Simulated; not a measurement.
# N, PBE: a self-consistent calculation at fixed positions

Program: an electronic-structure code (development build), plane waves with its own PAW datasets. The cell is a known structure type with other elements put in, then strained and with its atoms displaced. It was generated, and needn't be a real material.

## Input

Lengths are in Å, energies in eV and positions fractional. Keys for the starting density, mixing and convergence are left out.

```yaml
crystal:
  lattice:
    - [-0.015674, 1.610056, 1.621852]
    - [1.507645, -0.008478, 1.614656]
    - [1.522539, 1.617754, -0.023373]
  atoms:
    - { symbol: "N", position: [0.907744, 0.090961, 0.955148] }
kpoints:
  mp_grid: { grid: [9, 10, 9], shift: [0.5, 0.0, 0.0] }
magnetization:
  spin_polarized: false
scf:
  occupations: { method: fermi_dirac }
  lower_state_search: "off"
hamiltonian:
  pseudopotentials: { kind: paw }
  xc: pbe
basis:
  ecutwfc: 420
```

## Result

- Free energy: -379.4680 eV per cell, -379.4680 eV per atom (its zero depends on the PAW datasets)
- Energy extrapolated to zero smearing: -379.4562 eV per cell
- Valence electrons: 5
- k-points at the start of the run: 406
- Spin: not polarised

Electrons near each atom are the smooth valence density's integral over a sphere (radii in Å: N 1.02). The spheres may overlap, only waves up to 11 Å⁻¹ are summed, and the values aren't ionic charges.

| Atom | Electrons |
|---|---|
| N 1 | 4.19 |

Long-wave Fourier components of the smooth valence density, as its integral over the cell times exp(-iG·r), in electrons:

| h k l | d, Å | Re | Im |
|---|---|---|---|
| 0 0 1 | 1.851 | 1.56 | 0.45 |
| 1 0 0 | 1.840 | 1.35 | 0.88 |
| 0 1 0 | 1.828 | 1.34 | -0.86 |
| 1 1 1 | 1.816 | 1.50 | 0.45 |
| 1 1 0 | 1.630 | 1.23 | 0.01 |
| 1 0 1 | 1.618 | 0.79 | 0.92 |
| 0 1 1 | 1.523 | 0.98 | -0.29 |
| 0 1 -1 | 1.154 | 0.26 | -0.30 |
| 2 1 1 | 1.143 | 0.25 | 0.29 |
| 1 0 -1 | 1.123 | 0.34 | 0.10 |
| 1 -1 0 | 1.109 | 0.14 | 0.31 |
| 1 1 2 | 1.109 | 0.28 | 0.18 |
| 1 2 1 | 1.102 | 0.32 | -0.09 |
| 1 1 -1 | 0.984 | 0.17 | -0.05 |

This state isn't known to be the ground state.
